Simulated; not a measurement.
# Ge2CAs2, a composed functional: a self-consistent calculation at fixed positions

Program: an electronic-structure code (development build), plane waves with its own PAW datasets. The cell is a known structure type with other elements put in, then strained and with its atoms displaced. It was generated, and needn't be a real material.

## Input

Lengths are in Å, energies in eV and positions fractional. Keys for the starting density, mixing and convergence are left out.

```yaml
crystal:
  lattice:
    - [0.066432, 4.041193, -0.033899]
    - [3.986342, 0.066432, -0.020321]
    - [2.051563, 2.095811, -5.029768]
  atoms:
    - { symbol: Ge, position: [0.364918, 0.339384, 0.274135] }
    - { symbol: Ge, position: [0.580274, 0.627591, 0.729283] }
    - { symbol: C, position: [0.941463, 0.984415, 0.014448] }
    - { symbol: As, position: [0.746218, 0.257095, 0.498387] }
    - { symbol: As, position: [0.263751, 0.779478, 0.492962] }
kpoints:
  mp_grid: { grid: [5, 5, 4], shift: [0.0, 0.5, 0.0] }
magnetization:
  spin_polarized: false
scf:
  occupations: { method: fermi_dirac }
  lower_state_search: "off"
hamiltonian:
  pseudopotentials: { kind: paw }
  xc:
    exchange: { pbe: { weight: 1.0, kappa: 0.999, mu: 0.233 } }
    correlation: lyp
basis:
  ecutwfc: 420
```

## Result

- Free energy: -18577.3774 eV per cell, -3715.4755 eV per atom (its zero depends on the PAW datasets)
- Energy extrapolated to zero smearing: -18577.3060 eV per cell
- Valence electrons: 62
- k-points at the start of the run: 51
- Spin: not polarised

Electrons near each atom are the smooth valence density's integral over a sphere (radii in Å: Ge 1.40, C 1.06, As 1.40). The spheres may overlap, only waves up to 11 Å⁻¹ are summed, and the values aren't ionic charges.

| Atom | Electrons |
|---|---|
| Ge 1 | 13.59 |
| Ge 2 | 13.50 |
| C 3 | 3.08 |
| As 4 | 14.58 |
| As 5 | 14.84 |

Long-wave Fourier components of the smooth valence density, as its integral over the cell times exp(-iG·r), in electrons:

| h k l | d, Å | Re | Im |
|---|---|---|---|
| 0 0 1 | 5.002 | -25.4 | -0.96 |
| 1 0 1 | 3.767 | -7.33 | -1.00 |
| 1 0 0 | 3.724 | -15.2 | -1.84 |
| 0 1 1 | 3.714 | -13.3 | -1.27 |
| 0 1 0 | 3.689 | -8.84 | -1.27 |
| 1 1 1 | 2.885 | 0.73 | 8.04 |
| 1 -1 0 | 2.791 | 0.88 | 0.18 |
| 1 0 2 | 2.593 | 17.6 | 2.78 |
| 0 1 2 | 2.570 | 16.8 | 1.01 |
| 1 0 -1 | 2.551 | 15.5 | 3.08 |
| 0 1 -1 | 2.545 | 15.3 | 2.30 |
| 1 1 2 | 2.519 | 14.8 | -2.33 |
| 0 0 2 | 2.501 | 2.78 | 1.01 |
| 1 1 0 | 2.479 | 18.5 | -1.85 |

This state isn't known to be the ground state.
